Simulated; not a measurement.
# F6KTl2Mo, r2SCAN: a self-consistent calculation at fixed positions

Program: an electronic-structure code (development build), plane waves with its own PAW datasets. The cell is a slab in vacuum. It was generated, and needn't be a real material.

## Input

Lengths are in Å, energies in eV and positions fractional. Keys for the starting density, mixing and convergence are left out.

```yaml
crystal:
  lattice:
    - [9.104745, 0.0, 0.0]
    - [-0.003584, -6.435662, 0.0]
    - [0.0, 0.0, 16.020437]
  atoms:
    - { symbol: F, position: [0.38913, 0.844184, 0.061383] }
    - { symbol: F, position: [0.611895, 0.608357, 0.156539] }
    - { symbol: F, position: [0.878747, 0.904706, 0.042077] }
    - { symbol: F, position: [0.158519, 0.60508, 0.159691] }
    - { symbol: F, position: [0.884483, 0.334565, 0.046775] }
    - { symbol: F, position: [0.374996, 0.369518, 0.071732] }
    - { symbol: K, position: [0.880364, 0.618623, 0.156216] }
    - { symbol: Tl, position: [0.63543, 0.118811, 0.153783] }
    - { symbol: Tl, position: [0.147937, 0.11915, 0.153768] }
    - { symbol: Mo, position: [0.381825, 0.605025, 0.149724] }
kpoints:
  mp_grid: { grid: [2, 3, 1], shift: [0.5, 0.5, 0.0] }
magnetization:
  spin_polarized: false
scf:
  occupations: { method: cold, width: 0.1424 }
  lower_state_search: "off"
hamiltonian:
  pseudopotentials: { kind: paw }
  xc: r2scan
basis:
  ecutwfc: 500
```

## Result

- Free energy: -34282.7366 eV per cell, -3428.2737 eV per atom (its zero depends on the PAW datasets)
- Energy extrapolated to zero smearing: -34282.7388 eV per cell
- Valence electrons: 91
- k-points at the start of the run: 3
- Spin: not polarised

Electrons near each atom are the smooth valence density's integral over a sphere (radii in Å: F 0.96, K 1.40, Tl 1.40, Mo 1.40). The spheres may overlap, only waves up to 11 Å⁻¹ are summed, and the values aren't ionic charges.

| Atom | Electrons |
|---|---|
| F 1 | 6.64 |
| F 2 | 6.69 |
| F 3 | 6.59 |
| F 4 | 6.70 |
| F 5 | 6.59 |
| F 6 | 6.68 |
| K 7 | 7.88 |
| Tl 8 | 11.04 |
| Tl 9 | 11.04 |
| Mo 10 | 12.44 |

Long-wave Fourier components of the smooth valence density, as its integral over the cell times exp(-iG·r), in electrons:

| h k l | d, Å | Re | Im |
|---|---|---|---|
| 0 0 1 | 16.020 | 61.3 | -59.6 |
| 1 0 0 | 9.105 | -5.40 | -4.62 |
| 0 0 2 | 8.010 | 0.81 | -70.7 |
| 1 0 1 | 7.916 | -7.69 | 3.62 |
| 1 0 -1 | 7.916 | 2.46 | -7.70 |
| 0 1 0 | 6.436 | -8.19 | 4.68 |
| 1 0 2 | 6.014 | -2.76 | 10.3 |
| 1 0 -2 | 6.014 | 9.31 | -3.66 |
| 0 1 1 | 5.972 | 0.52 | 10.2 |
| 0 1 -1 | 5.972 | -8.02 | -5.84 |
| 0 0 3 | 5.340 | -37.1 | -34.1 |
| 1 -1 0 | 5.257 | 2.04 | 9.77 |
| 1 1 0 | 5.254 | 7.98 | 0.98 |
| 0 1 2 | 5.017 | 9.53 | 5.68 |

This state isn't known to be the ground state.
